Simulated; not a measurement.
# FeB2, a composed functional: a self-consistent calculation at fixed positions

Program: an electronic-structure code (development build), plane waves with its own PAW datasets. The cell is a known structure type with other elements put in, at an estimated volume. It was generated, and needn't be a real material.

## Input

Lengths are in Å, energies in eV and positions fractional. Keys for the starting density, mixing and convergence are left out.

```yaml
crystal:
  lattice:
    - [2.88693572, 0.0, 0.0]
    - [-1.44346736, 2.50016149, 0.0]
    - [0.0, 0.0, 2.94656706]
  atoms:
    - { symbol: Fe, position: [0.0, 0.0, 0.0], spin: 4.0 }
    - { symbol: B, position: [0.3333, 0.6667, 0.5] }
    - { symbol: B, position: [0.6666, 0.3333, 0.5] }
kpoints:
  mp_grid: { grid: [4, 4, 4], shift: [0, 0, 0] }
magnetization:
  spin_polarized: true
scf:
  occupations: { method: fermi_dirac }
hamiltonian:
  pseudopotentials: { kind: paw }
  xc: { preset: r2scan0, exx: 0.066 }
basis:
  ecutwfc: 500
```

## Result

The hybrid ran on the mesh above. Its free energy and density were then corrected to a 7×7×6 mesh, by adding the change that an r2SCAN run showed between the two meshes.

- Free energy: -4798.0612 eV per cell, -1599.3537 eV per atom (its zero depends on the PAW datasets)
- Valence electrons: 22
- k-points at the start of the run: 21
- Spin: collinear
- Total spin moment of the cell: about 3.0 μB

Electrons near each atom are the smooth valence density's integral over a sphere (radii in Å: Fe 1.40, B 1.15). The spheres may overlap, only waves up to 11 Å⁻¹ are summed, and the values aren't ionic charges. The spin moments are the program's own, from other spheres that don't overlap.

| Atom | Electrons | Spin moment, μB |
|---|---|---|
| Fe 1 | 16.44 | 2.64 |
| B 2 | 3.81 | 0.08 |
| B 3 | 3.81 | 0.08 |

Long-wave Fourier components of the smooth valence density, as its integral over the cell times exp(-iG·r), in electrons:

| h k l | d, Å | Re | Im |
|---|---|---|---|
| 0 0 1 | 2.947 | 8.44 | 0.00 |
| 0 1 0 | 2.500 | 9.09 | 0.00 |
| 1 0 0 | 2.500 | 9.09 | 0.00 |
| 1 -1 0 | 2.500 | 9.09 | 0.00 |
| 0 1 1 | 1.906 | 8.49 | 0.00 |
| 0 1 -1 | 1.906 | 8.49 | 0.00 |
| 1 0 1 | 1.906 | 8.49 | 0.00 |
| 1 0 -1 | 1.906 | 8.49 | 0.00 |
| 1 -1 1 | 1.906 | 8.49 | 0.00 |
| 1 -1 -1 | 1.906 | 8.49 | 0.00 |
| 0 0 2 | 1.473 | 6.05 | 0.00 |
| 1 1 0 | 1.444 | 5.53 | 0.00 |
| 1 -2 0 | 1.444 | 5.53 | 0.00 |
| 2 -1 0 | 1.444 | 5.53 | 0.00 |

This state isn't known to be the ground state.
